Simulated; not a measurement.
# Se4Y2Rb2, r2SCAN: a self-consistent calculation at fixed positions

Program: an electronic-structure code (development build), plane waves with its own PAW datasets. The cell is a slab in vacuum. It was generated, and needn't be a real material.

## Input

Lengths are in Å, energies in eV and positions fractional. Keys for the starting density, mixing and convergence are left out.

```yaml
crystal:
  lattice:
    - [4.281224, 0.0, 0.0]
    - [-2.15105, 3.696884, 0.0]
    - [0.0, 0.0, 25.540865]
  atoms:
    - { symbol: Se, position: [0.188269, 0.794456, 0.029649] }
    - { symbol: Se, position: [0.882747, 0.145153, 0.338457] }
    - { symbol: Se, position: [0.542782, 0.467373, 0.209782] }
    - { symbol: Se, position: [0.212898, 0.820007, 0.512018] }
    - { symbol: "Y", position: [0.207155, 0.801299, 0.273806] }
    - { symbol: "Y", position: [0.879899, 0.114651, 0.576086] }
    - { symbol: Rb, position: [0.851505, 0.113451, 0.120679] }
    - { symbol: Rb, position: [0.549423, 0.447422, 0.4259] }
kpoints:
  mp_grid: { grid: [5, 5, 1], shift: [0.0, 0.5, 0.0] }
magnetization:
  spin_polarized: false
scf:
  occupations: { method: fermi_dirac }
  lower_state_search: "off"
hamiltonian:
  pseudopotentials: { kind: paw }
  xc: r2scan
basis:
  ecutwfc: 500
```

## Result

- Free energy: -36197.6011 eV per cell, -4524.7001 eV per atom (its zero depends on the PAW datasets)
- Energy extrapolated to zero smearing: -36197.4807 eV per cell
- Valence electrons: 104
- k-points at the start of the run: 13
- Spin: not polarised

Electrons near each atom are the smooth valence density's integral over a sphere (radii in Å: Se 1.40, Y 1.40, Rb 1.40). The spheres may overlap, only waves up to 11 Å⁻¹ are summed, and the values aren't ionic charges.

| Atom | Electrons |
|---|---|
| Se 1 | 14.63 |
| Se 2 | 15.13 |
| Se 3 | 15.12 |
| Se 4 | 15.11 |
| Y 5 | 8.63 |
| Y 6 | 8.61 |
| Rb 7 | 7.48 |
| Rb 8 | 7.50 |

Long-wave Fourier components of the smooth valence density, as its integral over the cell times exp(-iG·r), in electrons:

| h k l | d, Å | Re | Im |
|---|---|---|---|
| 0 0 1 | 25.541 | -17.3 | -46.5 |
| 0 0 2 | 12.770 | 11.0 | -8.55 |
| 0 0 3 | 8.514 | -0.87 | 9.45 |
| 0 0 4 | 6.385 | 18.6 | -20.6 |
| 0 0 5 | 5.108 | 3.29 | 1.83 |
| 0 0 6 | 4.257 | 11.9 | -21.8 |
| 1 -1 0 | 3.709 | -9.98 | -3.85 |
| 1 0 0 | 3.700 | 8.98 | -7.74 |
| 0 1 0 | 3.697 | 9.69 | 7.39 |
| 1 -1 1 | 3.671 | -0.30 | -10.9 |
| 1 -1 -1 | 3.671 | -0.51 | -1.15 |
| 1 0 1 | 3.662 | 1.07 | -0.43 |
| 1 0 -1 | 3.662 | -8.28 | -7.50 |
| 0 1 1 | 3.659 | -10.7 | 11.3 |

This state isn't known to be the ground state.
